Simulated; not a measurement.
# Ca4C6Li2H2, r2SCAN: a self-consistent calculation at fixed positions

Program: an electronic-structure code (development build), plane waves with its own PAW datasets. The cell matches entry 4103659 of the Crystallography Open Database, at 1.004 times its volume per atom.

## Input

Lengths are in Å, energies in eV and positions fractional. Keys for the starting density, mixing and convergence are left out.

```yaml
crystal:
  lattice:
    - [6.83337753, 0.0, 0.0]
    - [0.0, 6.83337753, 0.0]
    - [0.0, 0.0, 3.75717595]
  atoms:
    - { symbol: Ca, position: [0.18142, 0.68142, 0.5] }
    - { symbol: Ca, position: [0.31858, 0.18142, 0.5] }
    - { symbol: Ca, position: [0.81858, 0.31858, 0.5] }
    - { symbol: Ca, position: [0.68142, 0.81858, 0.5] }
    - { symbol: C, position: [0.63735, 0.13735, 0.0] }
    - { symbol: C, position: [0.86265, 0.63735, 0.0] }
    - { symbol: C, position: [0.36265, 0.86265, 0.0] }
    - { symbol: C, position: [0.13735, 0.36265, 0.0] }
    - { symbol: C, position: [0.0, 0.5, 0.0] }
    - { symbol: C, position: [0.5, 0.0, 0.0] }
    - { symbol: Li, position: [0.0, 0.0, 0.0] }
    - { symbol: Li, position: [0.5, 0.5, 0.0] }
    - { symbol: H, position: [0.0, 0.0, 0.5] }
    - { symbol: H, position: [0.5, 0.5, 0.5] }
kpoints:
  mp_grid: { grid: [3, 3, 5], shift: [0.5, 0.5, 0.5] }
magnetization:
  spin_polarized: false
scf:
  occupations: { method: gaussian, width: 0.2749 }
  lower_state_search: "off"
hamiltonian:
  pseudopotentials: { kind: paw }
  xc: r2scan
basis:
  ecutwfc: 500
```

## Result

- Free energy: -9244.1497 eV per cell, -660.2964 eV per atom (its zero depends on the PAW datasets)
- Energy extrapolated to zero smearing: -9244.1497 eV per cell
- Valence electrons: 72
- k-points at the start of the run: 9
- Spin: not polarised

Electrons near each atom are the smooth valence density's integral over a sphere (radii in Å: Ca 1.40, C 1.06, Li 1.40, H 0.66). The spheres may overlap, only waves up to 11 Å⁻¹ are summed, and the values aren't ionic charges.

| Atom | Electrons |
|---|---|
| Ca 1 | 8.53 |
| Ca 2 | 8.53 |
| Ca 3 | 8.53 |
| Ca 4 | 8.53 |
| C 5 | 4.16 |
| C 6 | 4.16 |
| C 7 | 4.16 |
| C 8 | 4.16 |
| C 9 | 4.73 |
| C 10 | 4.73 |
| Li 11 | 2.79 |
| Li 12 | 2.79 |
| H 13 | 0.67 |
| H 14 | 0.67 |

Long-wave Fourier components of the smooth valence density, as its integral over the cell times exp(-iG·r), in electrons:

| h k l | d, Å | Re | Im |
|---|---|---|---|
| 1 1 0 | 4.832 | -10.8 | 0.00 |
| 1 -1 0 | 4.832 | -10.8 | 0.00 |
| 0 0 1 | 3.757 | -6.44 | 0.00 |
| 0 2 0 | 3.417 | -7.35 | 0.00 |
| 2 0 0 | 3.417 | -7.35 | 0.00 |
| 1 2 0 | 3.056 | -8.13 | 0.00 |
| 1 -2 0 | 3.056 | 8.13 | 0.00 |
| 2 1 0 | 3.056 | 8.13 | 0.00 |
| 2 -1 0 | 3.056 | -8.13 | 0.00 |
| 1 1 1 | 2.966 | -2.52 | 0.00 |
| 1 1 -1 | 2.966 | -2.52 | 0.00 |
| 1 -1 1 | 2.966 | -2.52 | 0.00 |
| 1 -1 -1 | 2.966 | -2.52 | 0.00 |
| 0 2 1 | 2.528 | 16.9 | 0.00 |

This state isn't known to be the ground state.
